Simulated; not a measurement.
# F2O2KFe, LDA with spin-orbit coupling: a self-consistent calculation at fixed positions

Program: an electronic-structure code (development build), plane waves with its own PAW datasets. The cell is a known structure type with other elements put in, at an estimated volume. It was generated, and needn't be a real material.

## Input

Lengths are in Å, energies in eV and positions fractional. Keys for the starting density, mixing and convergence are left out.

```yaml
crystal:
  lattice:
    - [1.23573357, -3.77514121, 0.0]
    - [0.0, 2.08981768, -3.37807608]
    - [5.14863754, 3.77514121, 0.0]
  atoms:
    - { symbol: F, position: [0.356, 0.644, 0.068] }
    - { symbol: F, position: [0.644, 0.356, 0.932] }
    - { symbol: O, position: [0.102, 0.898, 0.306] }
    - { symbol: O, position: [0.898, 0.102, 0.694] }
    - { symbol: K, position: [0.5, 0.5, 0.5] }
    - { symbol: Fe, position: [0.0, 0.0, 0.0], spin: 4, spin_axis: [0.80644, 0.59131, 0.0] }
kpoints:
  mp_grid: { grid: [5, 5, 3], shift: [0.0, 0.0, 0.5] }
magnetization:
  noncollinear: true
  spin_orbit: true
scf:
  occupations: { method: fermi_dirac }
hamiltonian:
  pseudopotentials: { kind: paw_fr }
  xc: lda
basis:
  ecutwfc: 420
```

## Result

- Free energy: -8610.6496 eV per cell, -1435.1083 eV per atom (its zero depends on the PAW datasets)
- Energy extrapolated to zero smearing: -8610.5862 eV per cell
- Valence electrons: 51
- k-points at the start of the run: 38
- Spin: spinor wavefunctions
- Total spin moment of the cell: about (-0.5, 2.5, -1.5) μB

Electrons near each atom are the smooth valence density's integral over a sphere (radii in Å: F 0.96, O 0.95, K 1.40, Fe 1.40). The spheres may overlap, only waves up to 11 Å⁻¹ are summed, and the values aren't ionic charges. The spin moments are the program's own, under a smooth weight round each atom that overlaps its neighbours', so an atom can show some of a neighbour's spin and they needn't add up to the total.

| Atom | Electrons | Spin moment (x, y, z), μB |
|---|---|---|
| F 1 | 6.59 | -0.04, 0.17, -0.10 |
| F 2 | 6.59 | -0.04, 0.17, -0.10 |
| O 3 | 5.43 | -0.01, 0.07, -0.04 |
| O 4 | 5.43 | -0.01, 0.07, -0.04 |
| K 5 | 7.95 | 0.00, 0.00, 0.00 |
| Fe 6 | 15.67 | -0.48, 2.33, -1.34 |

Long-wave Fourier components of the smooth valence density, as its integral over the cell times exp(-iG·r), in electrons:

| h k l | d, Å | Re | Im |
|---|---|---|---|
| 0 0 1 | 5.958 | 14.9 | 0.00 |
| 0 1 0 | 3.378 | 6.63 | 0.00 |
| 1 0 0 | 3.378 | 6.63 | 0.00 |
| 1 -1 -1 | 3.378 | 6.63 | 0.00 |
| 0 1 1 | 3.211 | 16.9 | 0.00 |
| 1 0 -1 | 3.211 | 16.9 | 0.00 |
| 1 -1 0 | 3.211 | 16.9 | 0.00 |
| 0 0 2 | 2.979 | 16.4 | 0.00 |
| 1 0 1 | 2.726 | -0.84 | 0.00 |
| 0 1 -1 | 2.726 | -0.84 | 0.00 |
| 1 -1 -2 | 2.726 | -0.84 | 0.00 |
| 0 1 2 | 2.479 | 0.06 | 0.00 |
| 1 -1 1 | 2.479 | 0.06 | 0.00 |
| 1 0 -2 | 2.479 | 0.06 | 0.00 |

This state isn't known to be the ground state.
